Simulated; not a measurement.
# Sr6Ga2N6, a composed functional: a self-consistent calculation at fixed positions

Program: an electronic-structure code (development build), plane waves with its own PAW datasets. The cell is strained, with displaced atoms. It was generated, and needn't be a real material.

## Input

Lengths are in Å, energies in eV and positions fractional. Keys for the starting density, mixing and convergence are left out.

```yaml
crystal:
  lattice:
    - [7.828005, 0.125268, -0.093945]
    - [-3.805517, 6.338057, 0.217915]
    - [-0.067015, 0.140805, 5.38296]
  atoms:
    - { symbol: Sr, position: [0.361339, 0.291721, 0.209679] }
    - { symbol: Sr, position: [0.055748, 0.363164, 0.754151] }
    - { symbol: Sr, position: [0.71306, 0.062636, 0.273364] }
    - { symbol: Sr, position: [0.601429, 0.701806, 0.763881] }
    - { symbol: Sr, position: [0.94153, 0.660534, 0.248443] }
    - { symbol: Sr, position: [0.278024, 0.917731, 0.78628] }
    - { symbol: Ga, position: [0.343107, 0.69403, 0.27552] }
    - { symbol: Ga, position: [0.651954, 0.328605, 0.764938] }
    - { symbol: "N", position: [0.08424, 0.397421, 0.229462] }
    - { symbol: "N", position: [0.694151, 0.083589, 0.745215] }
    - { symbol: "N", position: [0.6078, 0.663407, 0.237207] }
    - { symbol: "N", position: [0.911329, 0.605431, 0.724314] }
    - { symbol: "N", position: [0.308846, 0.884129, 0.271118] }
    - { symbol: "N", position: [0.394241, 0.29636, 0.755846] }
kpoints:
  mp_grid: { grid: [3, 3, 4], shift: [0.0, 0.5, 0.0] }
magnetization:
  spin_polarized: false
scf:
  occupations: { method: fermi_dirac }
  lower_state_search: "off"
hamiltonian:
  pseudopotentials: { kind: paw }
  xc: { exchange: r2scan, correlation: pbe }
basis:
  ecutwfc: 500
```

## Result

- Free energy: -31224.9448 eV per cell, -2230.3532 eV per atom (its zero depends on the PAW datasets)
- Energy extrapolated to zero smearing: -31224.9444 eV per cell
- Valence electrons: 116
- k-points at the start of the run: 19
- Spin: not polarised

Electrons near each atom are the smooth valence density's integral over a sphere (radii in Å: Sr 1.40, Ga 1.40, N 1.02). The spheres may overlap, only waves up to 11 Å⁻¹ are summed, and the values aren't ionic charges.

| Atom | Electrons |
|---|---|
| Sr 1 | 8.19 |
| Sr 2 | 8.15 |
| Sr 3 | 8.12 |
| Sr 4 | 8.15 |
| Sr 5 | 8.13 |
| Sr 6 | 8.14 |
| Ga 7 | 13.38 |
| Ga 8 | 12.59 |
| N 9 | 4.70 |
| N 10 | 4.77 |
| N 11 | 4.72 |
| N 12 | 4.73 |
| N 13 | 5.16 |
| N 14 | 4.83 |

Long-wave Fourier components of the smooth valence density, as the integral over the cell of the density times exp(-iG·r), in electrons:

| h k l | d, Å | Re | Im |
|---|---|---|---|
| 1 0 0 | 6.776 | -16.0 | -1.31 |
| 1 -1 0 | 6.574 | -15.7 | -0.02 |
| 0 1 0 | 6.391 | -13.1 | 2.53 |
| 0 0 1 | 5.376 | 2.25 | 0.22 |
| 1 -1 -1 | 4.266 | -13.3 | -2.82 |
| 0 1 1 | 4.227 | 18.5 | -4.61 |
| 1 0 1 | 4.224 | -17.5 | -2.27 |
| 1 0 -1 | 4.199 | 15.0 | -0.09 |
| 1 -1 1 | 4.065 | 19.3 | -2.96 |
| 0 1 -1 | 4.010 | -20.1 | -2.19 |
| 2 -1 0 | 3.911 | -7.45 | 1.18 |
| 1 1 0 | 3.796 | -1.37 | -0.98 |
| 1 -2 0 | 3.690 | -5.26 | 4.79 |
| 2 0 0 | 3.388 | -8.37 | -0.20 |

This state isn't known to be the ground state.
